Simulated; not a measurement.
# Be9O9, PBE +U: a self-consistent calculation at fixed positions

Program: an electronic-structure code (development build), plane waves with its own PAW datasets. The cell is a slab in vacuum. It was generated, and needn't be a real material.

## Input

Lengths are in Å, energies in eV and positions fractional. Keys for the starting density, mixing and convergence are left out.

```yaml
crystal:
  lattice:
    - [7.98746789, 0.0, 0.0]
    - [-3.99373395, 6.91735011, 0.0]
    - [0.0, 0.0, 12.0]
  atoms:
    - { symbol: Be, position: [0.01278691, 0.006393455, 0.5] }
    - { symbol: Be, position: [0.0, 0.333333333, 0.5] }
    - { symbol: Be, position: [0.0, 0.666666667, 0.5] }
    - { symbol: Be, position: [0.333333333, 0.0, 0.5] }
    - { symbol: Be, position: [0.333333333, 0.333333333, 0.5] }
    - { symbol: Be, position: [0.333333333, 0.666666667, 0.5] }
    - { symbol: Be, position: [0.660273212, 0.006393455, 0.5] }
    - { symbol: Be, position: [0.666666667, 0.333333333, 0.5] }
    - { symbol: Be, position: [0.660273212, 0.653879757, 0.5] }
    - { symbol: O, position: [0.111111111, 0.222222222, 0.5] }
    - { symbol: O, position: [0.111111111, 0.555555556, 0.5] }
    - { symbol: O, position: [0.111111111, 0.888888889, 0.5] }
    - { symbol: O, position: [0.444444444, 0.222222222, 0.5] }
    - { symbol: O, position: [0.444444444, 0.555555556, 0.5] }
    - { symbol: O, position: [0.444444444, 0.888888889, 0.5] }
    - { symbol: O, position: [0.777777778, 0.222222222, 0.5] }
    - { symbol: O, position: [0.777777778, 0.555555556, 0.5] }
    - { symbol: O, position: [0.777777778, 0.888888889, 0.5] }
kpoints:
  mp_grid: { grid: [3, 3, 1], shift: [0.0, 0.0, 0.0] }
magnetization:
  spin_polarized: true
  initial_magnetization: 1.0
scf:
  occupations: { method: gaussian, width: 0.0113 }
hamiltonian:
  pseudopotentials: { kind: paw }
  xc: pbe
  hubbard:
    projectors: all-electron-ortho-atomic
    sites: [{ species: O, l: p, u_eff: 5.02 }]
basis:
  ecutwfc: 420
total_charge: 1
```

## Result

- Free energy: -5952.4685 eV per cell, -330.6927 eV per atom (its zero depends on the PAW datasets)
- Energy extrapolated to zero smearing: -5952.4685 eV per cell
- Valence electrons: 71
- k-points at the start of the run: 3
- Spin: collinear
- Total spin moment of the cell: about 1.0 μB

Electrons near each atom are the smooth valence density's integral over a sphere (radii in Å: Be 1.31, O 0.95). The spheres may overlap, only waves up to 11 Å⁻¹ are summed, and the values aren't ionic charges. The spin moments are the program's own, from other spheres that don't overlap.

| Atom | Electrons | Spin moment, μB |
|---|---|---|
| Be 1 | 4.78 | 0.00 |
| Be 2 | 4.75 | 0.00 |
| Be 3 | 4.75 | 0.00 |
| Be 4 | 4.75 | 0.00 |
| Be 5 | 4.75 | 0.00 |
| Be 6 | 4.75 | 0.00 |
| Be 7 | 4.78 | 0.00 |
| Be 8 | 4.75 | 0.00 |
| Be 9 | 4.78 | 0.00 |
| O 10 | 5.99 | 0.01 |
| O 11 | 5.98 | 0.00 |
| O 12 | 5.99 | 0.01 |
| O 13 | 5.98 | 0.00 |
| O 14 | 5.99 | 0.01 |
| O 15 | 5.99 | 0.01 |
| O 16 | 5.99 | 0.01 |
| O 17 | 5.99 | 0.01 |
| O 18 | 5.61 | 0.65 |

Long-wave Fourier components of the smooth valence density, as its integral over the cell times exp(-iG·r), in electrons:

| h k l | d, Å | Re | Im |
|---|---|---|---|
| 0 0 1 | 12.000 | -69.0 | 0.00 |
| 1 0 0 | 6.917 | -0.17 | -0.59 |
| 0 1 0 | 6.917 | -0.43 | -0.44 |
| 1 -1 0 | 6.917 | -0.43 | -0.44 |
| 0 0 2 | 6.000 | 63.3 | 0.00 |
| 1 0 1 | 5.993 | 0.16 | 0.55 |
| 1 0 -1 | 5.993 | 0.16 | 0.55 |
| 0 1 1 | 5.993 | 0.39 | 0.41 |
| 0 1 -1 | 5.993 | 0.39 | 0.41 |
| 1 -1 1 | 5.993 | 0.39 | 0.41 |
| 1 -1 -1 | 5.993 | 0.39 | 0.41 |
| 1 0 2 | 4.532 | -0.12 | -0.41 |
| 1 0 -2 | 4.532 | -0.12 | -0.41 |
| 1 -1 2 | 4.532 | -0.29 | -0.31 |

This state isn't known to be the ground state.
